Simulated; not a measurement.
# Ni, r2SCAN: a self-consistent calculation at fixed positions

Program: an electronic-structure code (development build), plane waves with its own PAW datasets. The system is an isolated atom, molecule or cluster in a periodic box.

## Input

Lengths are in Å, energies in eV and positions fractional. Keys for the starting density, mixing and convergence are left out.

```yaml
crystal:
  lattice:
    - [8.222118, 0.0, 0.0]
    - [0.0, 8.630579, 0.0]
    - [0.0, 0.0, 8.960794]
  atoms:
    - { symbol: Ni, position: [0.5, 0.5, 0.5], spin: 2.0 }
kpoints:
  mp_grid: { grid: [1, 1, 1], shift: [0.0, 0.0, 0.0] }
magnetization:
  spin_polarized: true
scf:
  occupations: { method: fermi_dirac }
hamiltonian:
  pseudopotentials: { kind: paw }
  xc: r2scan
basis:
  ecutwfc: 500
```

## Result

- Free energy: -5840.6576 eV per cell, -5840.6576 eV per atom (its zero depends on the PAW datasets)
- Energy extrapolated to zero smearing: -5840.6447 eV per cell
- Valence electrons: 18
- k-points at the start of the run: 1 (the crystal's symmetry wasn't imposed)
- Spin: collinear
- Total spin moment of the cell: about 2.0 μB

Electrons near each atom are the smooth valence density's integral over a sphere (radii in Å: Ni 1.38). The spheres may overlap, only waves up to 11 Å⁻¹ are summed, and the values aren't ionic charges. The spin moments are the program's own, from other spheres that don't overlap.

| Atom | Electrons | Spin moment, μB |
|---|---|---|
| Ni 1 | 16.70 | 2.00 |

Long-wave Fourier components of the smooth valence density, as its integral over the cell times exp(-iG·r), in electrons:

| h k l | d, Å | Re | Im |
|---|---|---|---|
| 0 0 1 | 8.961 | -17.3 | 0.00 |
| 0 1 0 | 8.631 | -17.2 | 0.00 |
| 1 0 0 | 8.222 | -17.1 | 0.00 |
| 0 1 1 | 6.216 | 16.6 | 0.00 |
| 0 1 -1 | 6.216 | 16.6 | 0.00 |
| 1 0 1 | 6.058 | 16.5 | 0.00 |
| 1 0 -1 | 6.058 | 16.5 | 0.00 |
| 1 1 0 | 5.953 | 16.4 | 0.00 |
| 1 -1 0 | 5.953 | 16.5 | 0.00 |
| 1 1 1 | 4.959 | -15.9 | 0.00 |
| 1 1 -1 | 4.959 | -15.9 | 0.00 |
| 1 -1 1 | 4.959 | -15.9 | 0.00 |
| 1 -1 -1 | 4.959 | -15.9 | 0.00 |
| 0 0 2 | 4.480 | 15.6 | 0.00 |

This state isn't known to be the ground state.
